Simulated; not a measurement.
# Np2Ir4, PBE: a self-consistent calculation at fixed positions

Program: an electronic-structure code (development build), plane waves with its own PAW datasets. The cell matches entry 1523574 of the Crystallography Open Database, at 1.036 times its volume per atom.

## Input

Lengths are in Å, energies in eV and positions fractional. Keys for the starting density, mixing and convergence are left out.

```yaml
crystal:
  lattice:
    - [0.0, 3.785991, 3.785991]
    - [3.785991, 0.0, 3.785991]
    - [3.785991, 3.785991, 0.0]
  atoms:
    - { symbol: Np, position: [0.0, 0.0, 0.0] }
    - { symbol: Np, position: [0.25, 0.25, 0.25] }
    - { symbol: Ir, position: [0.625, 0.625, 0.625] }
    - { symbol: Ir, position: [0.125, 0.625, 0.625] }
    - { symbol: Ir, position: [0.625, 0.625, 0.125] }
    - { symbol: Ir, position: [0.625, 0.125, 0.625] }
kpoints:
  mp_grid: { grid: [4, 4, 4], shift: [0.0, 0.0, 0.0] }
magnetization:
  spin_polarized: false
scf:
  occupations: { method: fermi_dirac }
  lower_state_search: "off"
hamiltonian:
  pseudopotentials: { kind: paw }
  xc: pbe
basis:
  ecutwfc: 420
```

## Result

- Free energy: -76872.3505 eV per cell, -12812.0584 eV per atom (its zero depends on the PAW datasets)
- Energy extrapolated to zero smearing: -76872.0485 eV per cell
- Valence electrons: 98
- k-points at the start of the run: 8
- Spin: not polarised

Electrons near each atom are the smooth valence density's integral over a sphere (radii in Å: Np 1.40, Ir 1.40). The spheres may overlap, only waves up to 11 Å⁻¹ are summed, and the values aren't ionic charges.

| Atom | Electrons |
|---|---|
| Np 1 | 12.11 |
| Np 2 | 12.11 |
| Ir 3 | 16.15 |
| Ir 4 | 16.15 |
| Ir 5 | 16.15 |
| Ir 6 | 16.15 |

Long-wave Fourier components of the smooth valence density, as the integral over the cell of the density times exp(-iG·r), in electrons:

| h k l | d, Å | Re | Im |
|---|---|---|---|
| 0 0 1 | 4.372 | -8.64 | 8.64 |
| 0 1 0 | 4.372 | -8.64 | 8.64 |
| 1 0 0 | 4.372 | -8.64 | 8.64 |
| 1 1 1 | 4.372 | -8.64 | -8.64 |
| 1 2 1 | 2.677 | 10.6 | 0.00 |
| 2 1 1 | 2.677 | 10.6 | 0.00 |
| 0 1 -1 | 2.677 | 10.6 | 0.00 |
| 1 0 -1 | 2.677 | 10.6 | 0.00 |
| 1 1 2 | 2.677 | 10.6 | 0.00 |
| 1 -1 0 | 2.677 | 10.6 | 0.00 |
| 0 1 2 | 2.283 | 13.9 | 13.9 |
| 0 2 1 | 2.283 | 13.9 | 13.9 |
| 1 0 2 | 2.283 | 13.9 | 13.9 |
| 1 1 -1 | 2.283 | 13.9 | -13.9 |

This state isn't known to be the ground state.
